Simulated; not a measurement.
# F6KTl2Mo, PBE: a self-consistent calculation at fixed positions

Program: an electronic-structure code (development build), plane waves with its own PAW datasets. The cell matches entry 1527541 of the Crystallography Open Database, at 0.996 times its volume per atom.

## Input

Lengths are in Å, energies in eV and positions fractional. Keys for the starting density, mixing and convergence are left out.

```yaml
crystal:
  lattice:
    - [0.0, 4.482927, 4.482927]
    - [4.482927, 0.0, 4.482927]
    - [4.482927, 4.482927, 0.0]
  atoms:
    - { symbol: F, position: [0.773, 0.227, 0.227] }
    - { symbol: F, position: [0.227, 0.773, 0.227] }
    - { symbol: F, position: [0.227, 0.773, 0.773] }
    - { symbol: F, position: [0.773, 0.227, 0.773] }
    - { symbol: F, position: [0.227, 0.227, 0.773] }
    - { symbol: F, position: [0.773, 0.773, 0.227] }
    - { symbol: K, position: [0.5, 0.5, 0.5] }
    - { symbol: Tl, position: [0.25, 0.25, 0.25] }
    - { symbol: Tl, position: [0.75, 0.75, 0.75] }
    - { symbol: Mo, position: [0.0, 0.0, 0.0] }
kpoints:
  mp_grid: { grid: [4, 4, 4], shift: [0.0, 0.0, 0.0] }
magnetization:
  spin_polarized: false
scf:
  occupations: { method: methfessel_paxton, width: 0.168 }
  lower_state_search: "off"
hamiltonian:
  pseudopotentials: { kind: paw }
  xc: pbe
basis:
  ecutwfc: 420
```

## Result

- Free energy: -34236.0018 eV per cell, -3423.6002 eV per atom (its zero depends on the PAW datasets)
- Energy extrapolated to zero smearing: -34235.9722 eV per cell
- Valence electrons: 91
- k-points at the start of the run: 8
- Spin: not polarised

Electrons near each atom are the smooth valence density's integral over a sphere (radii in Å: F 0.96, K 1.40, Tl 1.40, Mo 1.40). The spheres may overlap, only waves up to 11 Å⁻¹ are summed, and the values aren't ionic charges.

| Atom | Electrons |
|---|---|
| F 1 | 6.70 |
| F 2 | 6.70 |
| F 3 | 6.70 |
| F 4 | 6.70 |
| F 5 | 6.70 |
| F 6 | 6.70 |
| K 7 | 7.97 |
| Tl 8 | 11.08 |
| Tl 9 | 11.08 |
| Mo 10 | 12.89 |

Long-wave Fourier components of the smooth valence density, as its integral over the cell times exp(-iG·r), in electrons:

| h k l | d, Å | Re | Im |
|---|---|---|---|
| 0 0 1 | 5.176 | 9.50 | 0.00 |
| 0 1 0 | 5.176 | 9.50 | 0.00 |
| 1 0 0 | 5.176 | 9.50 | 0.00 |
| 1 1 1 | 5.176 | 9.50 | 0.00 |
| 0 1 1 | 4.483 | 11.4 | 0.00 |
| 1 0 1 | 4.483 | 11.4 | 0.00 |
| 1 1 0 | 4.483 | 11.4 | 0.00 |
| 1 2 1 | 3.170 | 17.6 | 0.00 |
| 2 1 1 | 3.170 | 17.6 | 0.00 |
| 0 1 -1 | 3.170 | 17.6 | 0.00 |
| 1 0 -1 | 3.170 | 17.6 | 0.00 |
| 1 1 2 | 3.170 | 17.6 | 0.00 |
| 1 -1 0 | 3.170 | 17.6 | 0.00 |
| 0 1 2 | 2.703 | 0.89 | 0.00 |

This state isn't known to be the ground state.
